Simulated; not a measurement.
# Co2Mn2O8, a composed functional: a self-consistent calculation at fixed positions

Program: an electronic-structure code (development build), plane waves with its own PAW datasets. The cell is a known structure type with other elements put in, at an estimated volume. It was generated, and needn't be a real material.

## Input

Lengths are in Å, energies in eV and positions fractional. Keys for the starting density, mixing and convergence are left out.

```yaml
crystal:
  lattice:
    - [4.71367529, 0.0, 0.0]
    - [0.0, 5.68331757, 0.0]
    - [0.0, 0.0, 4.93490889]
  atoms:
    - { symbol: Co, position: [0.5, 0.6744, 0.25] }
    - { symbol: Co, position: [0.5, 0.3256, 0.75] }
    - { symbol: Mn, position: [0.0, 0.1799, 0.25] }
    - { symbol: Mn, position: [0.0, 0.8201, 0.75] }
    - { symbol: O, position: [0.2159, 0.105, 0.566] }
    - { symbol: O, position: [0.7841, 0.105, 0.934] }
    - { symbol: O, position: [0.7841, 0.895, 0.434] }
    - { symbol: O, position: [0.2159, 0.895, 0.066] }
    - { symbol: O, position: [0.2538, 0.3744, 0.1096] }
    - { symbol: O, position: [0.7462, 0.3744, 0.3904] }
    - { symbol: O, position: [0.7462, 0.6256, 0.8904] }
    - { symbol: O, position: [0.2538, 0.6256, 0.6096] }
kpoints:
  mp_grid: { grid: [4, 3, 4], shift: [0.0, 0.5, 0.5] }
magnetization:
  spin_polarized: false
scf:
  occupations: { method: fermi_dirac, width: 0.1474 }
  lower_state_search: "off"
hamiltonian:
  pseudopotentials: { kind: paw }
  xc: { exchange: rpw86, correlation: none }
basis:
  ecutwfc: 420
```

## Result

- Free energy: -22540.2140 eV per cell, -1878.3512 eV per atom (its zero depends on the PAW datasets)
- Energy extrapolated to zero smearing: -22539.7490 eV per cell
- Valence electrons: 112
- k-points at the start of the run: 16
- Spin: not polarised

Electrons near each atom are the smooth valence density's integral over a sphere (radii in Å: Co 1.39, Mn 1.40, O 0.95). The spheres may overlap, only waves up to 11 Å⁻¹ are summed, and the values aren't ionic charges.

| Atom | Electrons |
|---|---|
| Co 1 | 16.33 |
| Co 2 | 16.33 |
| Mn 3 | 15.78 |
| Mn 4 | 15.78 |
| O 5 | 5.56 |
| O 6 | 5.56 |
| O 7 | 5.56 |
| O 8 | 5.56 |
| O 9 | 5.57 |
| O 10 | 5.57 |
| O 11 | 5.57 |
| O 12 | 5.57 |

Long-wave Fourier components of the smooth valence density, as its integral over the cell times exp(-iG·r), in electrons:

| h k l | d, Å | Re | Im |
|---|---|---|---|
| 0 1 0 | 5.683 | -0.81 | 0.00 |
| 1 0 0 | 4.714 | -0.33 | 0.00 |
| 0 1 1 | 3.726 | -0.39 | 0.00 |
| 0 1 -1 | 3.726 | 0.39 | 0.00 |
| 1 1 0 | 3.628 | 25.3 | 0.00 |
| 1 -1 0 | 3.628 | 25.3 | 0.00 |
| 1 1 1 | 2.923 | -38.7 | 0.00 |
| 1 1 -1 | 2.923 | 38.7 | 0.00 |
| 1 -1 1 | 2.923 | 38.7 | 0.00 |
| 1 -1 -1 | 2.923 | -38.7 | 0.00 |
| 0 2 0 | 2.842 | -22.5 | 0.00 |
| 0 0 2 | 2.467 | -26.9 | 0.00 |
| 0 2 1 | 2.463 | -16.3 | 0.00 |
| 0 2 -1 | 2.463 | 16.3 | 0.00 |

This state isn't known to be the ground state.
